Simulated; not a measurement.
# H2BaGa2, PBE: a self-consistent calculation at fixed positions

Program: an electronic-structure code (development build), plane waves with its own PAW datasets. The cell is strained, with displaced atoms. It was generated, and needn't be a real material.

## Input

Lengths are in Å, energies in eV and positions fractional. Keys for the starting density, mixing and convergence are left out.

```yaml
crystal:
  lattice:
    - [2.062163, 4.00827, 0.048914]
    - [-2.38048, 4.19205, -0.12576]
    - [0.188964, -0.047997, 5.057089]
  atoms:
    - { symbol: H, position: [0.331095, 0.333756, 0.125393] }
    - { symbol: H, position: [0.661127, 0.662947, 0.873664] }
    - { symbol: Ba, position: [0.99912, 0.002823, 0.996626] }
    - { symbol: Ga, position: [0.337044, 0.329194, 0.468451] }
    - { symbol: Ga, position: [0.680384, 0.659388, 0.530504] }
kpoints:
  mp_grid: { grid: [5, 5, 4], shift: [0.5, 0.5, 0.0] }
magnetization:
  spin_polarized: false
scf:
  occupations: { method: fermi_dirac }
  lower_state_search: "off"
hamiltonian:
  pseudopotentials: { kind: paw }
  xc: pbe
basis:
  ecutwfc: 420
```

## Result

- Free energy: -13549.3381 eV per cell, -2709.8676 eV per atom (its zero depends on the PAW datasets)
- Energy extrapolated to zero smearing: -13549.3316 eV per cell
- Valence electrons: 38
- k-points at the start of the run: 51
- Spin: not polarised

Electrons near each atom are the smooth valence density's integral over a sphere (radii in Å: H 0.66, Ba 1.40, Ga 1.40). The spheres may overlap, only waves up to 11 Å⁻¹ are summed, and the values aren't ionic charges.

| Atom | Electrons |
|---|---|
| H 1 | 0.66 |
| H 2 | 0.66 |
| Ba 3 | 7.38 |
| Ga 4 | 12.07 |
| Ga 5 | 12.07 |

Long-wave Fourier components of the smooth valence density, as its integral over the cell times exp(-iG·r), in electrons:

| h k l | d, Å | Re | Im |
|---|---|---|---|
| 0 0 1 | 5.045 | -14.3 | 0.07 |
| 1 1 0 | 4.090 | -6.38 | 0.11 |
| 0 1 0 | 4.026 | -6.25 | -0.49 |
| 1 0 0 | 3.768 | -5.60 | 0.53 |
| 0 1 -1 | 3.270 | 17.0 | 0.27 |
| 1 1 -1 | 3.199 | 8.82 | -0.32 |
| 1 1 1 | 3.155 | 16.7 | -0.15 |
| 1 0 1 | 3.106 | 7.60 | -0.22 |
| 0 1 1 | 3.037 | 8.14 | 0.23 |
| 1 0 -1 | 2.939 | 14.9 | -0.71 |
| 0 0 2 | 2.523 | 17.5 | 0.20 |
| 1 2 0 | 2.408 | 19.0 | 0.26 |
| 2 1 0 | 2.243 | 17.6 | -1.05 |
| 1 2 -1 | 2.220 | -12.3 | -0.25 |

This state isn't known to be the ground state.
